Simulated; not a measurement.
# Rb2Cl6Mn, a composed functional: a self-consistent calculation at fixed positions

Program: an electronic-structure code (development build), plane waves with its own PAW datasets. The cell is strained, with displaced atoms. It was generated, and needn't be a real material.

## Input

Lengths are in Å, energies in eV and positions fractional. Keys for the starting density, mixing and convergence are left out.

```yaml
crystal:
  lattice:
    - [-0.009649, 4.747425, 4.750339]
    - [4.754748, -0.017403, 4.758092]
    - [4.74193, 4.74236, -0.004585]
  atoms:
    - { symbol: Rb, position: [0.237358, 0.242973, 0.263503] }
    - { symbol: Rb, position: [0.746192, 0.758779, 0.74216] }
    - { symbol: Cl, position: [0.749289, 0.226525, 0.239871] }
    - { symbol: Cl, position: [0.222185, 0.782928, 0.245625] }
    - { symbol: Cl, position: [0.221275, 0.79841, 0.770522] }
    - { symbol: Cl, position: [0.766703, 0.224546, 0.76511] }
    - { symbol: Cl, position: [0.210322, 0.240118, 0.785526] }
    - { symbol: Cl, position: [0.760735, 0.753648, 0.23476] }
    - { symbol: Mn, position: [0.009208, 0.99938, 0.995628] }
kpoints:
  mp_grid: { grid: [2, 2, 2], shift: [0, 0, 0] }
magnetization:
  spin_polarized: false
scf:
  occupations: { method: gaussian, width: 0.0172 }
hamiltonian:
  pseudopotentials: { kind: paw }
  xc:
    exchange: hjs_pbesol
    correlation: pbesol
    exx: { coeff: 0.196, omega: 0.236 }
basis:
  ecutwfc: 420
```

## Result

The hybrid ran on the mesh above. Its free energy and density were then corrected to a 4×3×4 mesh, by adding the change that a PBEsol run showed between the two meshes.

- Free energy: -16738.1586 eV per cell, -1859.7954 eV per atom (its zero depends on the PAW datasets)
- Valence electrons: 75
- k-points at the start of the run: 8
- Spin: not polarised

Electrons near each atom are the smooth valence density's integral over a sphere (radii in Å: Rb 1.40, Cl 1.28, Mn 1.40). The spheres may overlap, only waves up to 11 Å⁻¹ are summed, and the values aren't ionic charges.

| Atom | Electrons |
|---|---|
| Rb 1 | 7.47 |
| Rb 2 | 7.47 |
| Cl 3 | 6.25 |
| Cl 4 | 6.26 |
| Cl 5 | 6.36 |
| Cl 6 | 6.25 |
| Cl 7 | 6.31 |
| Cl 8 | 6.22 |
| Mn 9 | 15.40 |

Long-wave Fourier components of the smooth valence density, as the integral over the cell of the density times exp(-iG·r), in electrons:

| h k l | d, Å | Re | Im |
|---|---|---|---|
| 0 1 0 | 5.505 | 18.9 | -0.23 |
| 1 0 0 | 5.493 | 17.8 | -0.27 |
| 0 0 1 | 5.485 | 15.8 | 0.07 |
| 1 1 1 | 5.478 | 16.2 | -0.37 |
| 1 1 0 | 4.756 | 10.7 | -2.15 |
| 1 0 1 | 4.753 | 10.7 | 0.10 |
| 0 1 1 | 4.753 | 11.1 | 0.74 |
| 1 -1 0 | 3.369 | 13.1 | -1.34 |
| 0 1 -1 | 3.367 | 12.5 | -1.26 |
| 1 2 1 | 3.363 | 13.0 | -0.24 |
| 1 0 -1 | 3.361 | 12.9 | -1.92 |
| 2 1 1 | 3.358 | 12.4 | -0.78 |
| 1 1 2 | 3.353 | 12.6 | 0.83 |
| 1 -1 1 | 2.873 | 8.45 | -0.25 |

This state isn't known to be the ground state. Spin polarisation was switched off, and a magnetic state may lie much lower.
